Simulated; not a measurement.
# C4O4, r2SCAN: a self-consistent calculation at fixed positions

Program: an electronic-structure code (development build), plane waves with its own PAW datasets. The cell is strained, with displaced atoms. It was generated, and needn't be a real material.

## Input

Lengths are in Å, energies in eV and positions fractional. Keys for the starting density, mixing and convergence are left out.

```yaml
crystal:
  lattice:
    - [5.69477968, -0.02576953, 0.05133966]
    - [-0.02576953, 5.4998934, -0.04500082]
    - [0.05133966, -0.04500082, 5.63705562]
  atoms:
    - { symbol: C, position: [0.94994429, 0.96625672, 0.9476443] }
    - { symbol: C, position: [0.55565395, 0.0477454, 0.45260839] }
    - { symbol: C, position: [0.46574424, 0.52724466, 0.04238993] }
    - { symbol: C, position: [0.04118729, 0.47522371, 0.56403579] }
    - { symbol: O, position: [0.07523375, 0.0625652, 0.05801939] }
    - { symbol: O, position: [0.4148163, 0.92560775, 0.56755573] }
    - { symbol: O, position: [0.57306381, 0.43031243, 0.9361001] }
    - { symbol: O, position: [0.92969184, 0.57409192, 0.42326677] }
kpoints:
  mp_grid: { grid: [3, 4, 3], shift: [0.5, 0.0, 0.0] }
magnetization:
  spin_polarized: false
scf:
  occupations: { method: fermi_dirac }
  lower_state_search: "off"
hamiltonian:
  pseudopotentials: { kind: paw }
  xc: r2scan
basis:
  ecutwfc: 500
```

## Result

- Free energy: -3271.4595 eV per cell, -408.9324 eV per atom (its zero depends on the PAW datasets)
- Energy extrapolated to zero smearing: -3271.4595 eV per cell
- Valence electrons: 40
- k-points at the start of the run: 19
- Spin: not polarised

Electrons near each atom are the smooth valence density's integral over a sphere (radii in Å: C 1.06, O 0.95). The spheres may overlap, only waves up to 11 Å⁻¹ are summed, and the values aren't ionic charges.

| Atom | Electrons |
|---|---|
| C 1 | 5.01 |
| C 2 | 4.22 |
| C 3 | 5.54 |
| C 4 | 4.51 |
| O 5 | 6.11 |
| O 6 | 5.83 |
| O 7 | 6.30 |
| O 8 | 5.94 |

Long-wave Fourier components of the smooth valence density, as its integral over the cell times exp(-iG·r), in electrons:

| h k l | d, Å | Re | Im |
|---|---|---|---|
| 1 0 0 | 5.694 | 0.21 | 0.05 |
| 0 0 1 | 5.636 | 0.50 | 0.41 |
| 0 1 0 | 5.499 | -0.08 | 0.34 |
| 1 0 1 | 4.042 | 0.26 | -3.39 |
| 1 -1 0 | 3.974 | 0.13 | -5.75 |
| 1 0 -1 | 3.970 | -0.65 | 3.99 |
| 0 1 -1 | 3.968 | -0.21 | -5.76 |
| 1 1 0 | 3.938 | 0.87 | -4.39 |
| 0 1 1 | 3.905 | 0.07 | -5.12 |
| 1 -1 1 | 3.285 | 21.6 | -0.92 |
| 1 1 1 | 3.229 | 21.4 | 1.04 |
| 1 1 -1 | 3.227 | 20.7 | -1.50 |
| 1 -1 -1 | 3.211 | 22.1 | 0.95 |
| 2 0 0 | 2.847 | 16.2 | -0.02 |

This state isn't known to be the ground state.
